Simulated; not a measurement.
# Au2La2In4, PBE0: a self-consistent calculation at fixed positions

Program: an electronic-structure code (development build), plane waves with its own PAW datasets. The cell is a known structure type with other elements put in, then strained and with its atoms displaced. It was generated, and needn't be a real material.

## Input

Lengths are in Å, energies in eV and positions fractional. Keys for the starting density, mixing and convergence are left out.

```yaml
crystal:
  lattice:
    - [4.905574, 0.005551, -0.012538]
    - [2.446268, -5.794682, -0.005371]
    - [0.02246, 0.001369, -8.852038]
  atoms:
    - { symbol: Au, position: [0.73242, 0.459461, 0.740933] }
    - { symbol: Au, position: [0.232619, 0.546735, 0.243421] }
    - { symbol: La, position: [0.994664, 0.90161, 0.762737] }
    - { symbol: La, position: [0.930011, 0.109419, 0.2571] }
    - { symbol: In, position: [0.374374, 0.291384, 0.944788] }
    - { symbol: In, position: [0.594805, 0.741691, 0.456419] }
    - { symbol: In, position: [0.698656, 0.732687, 0.067608] }
    - { symbol: In, position: [0.374454, 0.320245, 0.53294] }
kpoints:
  mp_grid: { grid: [3, 2, 1], shift: [0, 0, 0] }
magnetization:
  spin_polarized: false
scf:
  occupations: { method: fermi_dirac }
hamiltonian:
  pseudopotentials: { kind: paw }
  xc: pbe0
basis:
  ecutwfc: 420
```

## Result

The hybrid ran on the mesh above. Its free energy and density were then corrected to a 4×3×2 mesh, by adding the change that a PBE run showed between the two meshes.

- Free energy: -61212.7631 eV per cell, -7651.5954 eV per atom (its zero depends on the PAW datasets)
- Valence electrons: 112
- k-points at the start of the run: 4
- Spin: not polarised

Electrons near each atom are the smooth valence density's integral over a sphere (radii in Å: Au 1.40, La 1.40, In 1.40). The spheres may overlap, only waves up to 11 Å⁻¹ are summed, and the values aren't ionic charges.

| Atom | Electrons |
|---|---|
| Au 1 | 17.76 |
| Au 2 | 17.78 |
| La 3 | 8.01 |
| La 4 | 8.01 |
| In 5 | 11.31 |
| In 6 | 11.32 |
| In 7 | 11.34 |
| In 8 | 11.33 |

Long-wave Fourier components of the smooth valence density, as its integral over the cell times exp(-iG·r), in electrons:

| h k l | d, Å | Re | Im |
|---|---|---|---|
| 0 0 1 | 8.852 | -1.01 | -1.70 |
| 0 1 0 | 5.797 | -28.6 | 1.55 |
| 0 1 -1 | 4.851 | -10.6 | 1.24 |
| 0 1 1 | 4.849 | 14.1 | -0.98 |
| 1 0 0 | 4.521 | -13.0 | 4.00 |
| 1 1 0 | 4.514 | -2.82 | 8.42 |
| 0 0 2 | 4.426 | -11.3 | -1.28 |
| 1 0 1 | 4.035 | -12.4 | -1.04 |
| 1 1 1 | 4.029 | 10.0 | 8.90 |
| 1 0 -1 | 4.019 | 23.1 | 4.67 |
| 1 1 -1 | 4.014 | -18.9 | 0.80 |
| 0 1 -2 | 3.518 | 7.89 | -4.74 |
| 0 1 2 | 3.518 | 15.7 | 3.33 |
| 1 0 2 | 3.171 | -19.8 | -4.37 |

This state isn't known to be the ground state.
